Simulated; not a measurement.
# Ir4B4Ce2, a composed functional: a self-consistent calculation at fixed positions

Program: an electronic-structure code (development build), plane waves with its own PAW datasets. The cell matches entry 1510949 of the Crystallography Open Database, at 0.973 times its volume per atom.

## Input

Lengths are in Å, energies in eV and positions fractional. Keys for the starting density, mixing and convergence are left out.

```yaml
crystal:
  lattice:
    - [0.0, 4.64670164, 2.98203403]
    - [5.27392461, 0.0, 2.98203403]
    - [5.27392461, 4.64670164, 0.0]
  atoms:
    - { symbol: Ir, position: [0.75434, 0.49566, 0.49566] }
    - { symbol: Ir, position: [0.49566, 0.75434, 0.75434] }
    - { symbol: Ir, position: [0.24566, 0.50434, 0.50434] }
    - { symbol: Ir, position: [0.50434, 0.24566, 0.24566] }
    - { symbol: B, position: [0.447, 0.803, 0.447] }
    - { symbol: B, position: [0.803, 0.447, 0.803] }
    - { symbol: B, position: [0.553, 0.197, 0.553] }
    - { symbol: B, position: [0.197, 0.553, 0.197] }
    - { symbol: Ce, position: [0.125, 0.125, 0.125] }
    - { symbol: Ce, position: [0.875, 0.875, 0.875] }
kpoints:
  mp_grid: { grid: [4, 4, 4], shift: [0.0, 0.0, 0.0] }
magnetization:
  spin_polarized: false
scf:
  occupations: { method: methfessel_paxton, width: 0.0715 }
  lower_state_search: "off"
hamiltonian:
  pseudopotentials: { kind: paw }
  xc:
    exchange: { pbe: { weight: 1.0, kappa: 1.207, mu: 0.2344 } }
    correlation: pbe
basis:
  ecutwfc: 420
```

## Result

- Free energy: -61704.7694 eV per cell, -6170.4769 eV per atom (its zero depends on the PAW datasets)
- Energy extrapolated to zero smearing: -61704.7701 eV per cell
- Valence electrons: 104
- k-points at the start of the run: 18
- Spin: not polarised

Electrons near each atom are the smooth valence density's integral over a sphere (radii in Å: Ir 1.40, B 1.15, Ce 1.40). The spheres may overlap, only waves up to 11 Å⁻¹ are summed, and the values aren't ionic charges.

| Atom | Electrons |
|---|---|
| Ir 1 | 16.51 |
| Ir 2 | 16.51 |
| Ir 3 | 16.51 |
| Ir 4 | 16.51 |
| B 5 | 3.26 |
| B 6 | 3.26 |
| B 7 | 3.26 |
| B 8 | 3.26 |
| Ce 9 | 9.36 |
| Ce 10 | 9.36 |

Long-wave Fourier components of the smooth valence density, as its integral over the cell times exp(-iG·r), in electrons:

| h k l | d, Å | Re | Im |
|---|---|---|---|
| 0 1 0 | 4.532 | -17.7 | 0.00 |
| 1 0 0 | 4.532 | -17.7 | 0.00 |
| 0 0 1 | 4.532 | -17.7 | 0.00 |
| 1 1 1 | 4.532 | 17.7 | 0.00 |
| 1 -1 0 | 3.486 | 4.62 | 0.00 |
| 1 1 2 | 3.486 | -4.62 | 0.00 |
| 0 2 1 | 2.880 | -25.1 | 0.00 |
| 0 1 2 | 2.880 | -25.1 | 0.00 |
| 1 2 2 | 2.880 | -25.1 | 0.00 |
| 1 -1 -1 | 2.880 | 25.1 | 0.00 |
| 1 -1 1 | 2.660 | -8.86 | 0.00 |
| 1 0 2 | 2.660 | 8.86 | 0.00 |
| 2 0 1 | 2.660 | 8.86 | 0.00 |
| 2 1 2 | 2.660 | 8.86 | 0.00 |

This state isn't known to be the ground state.
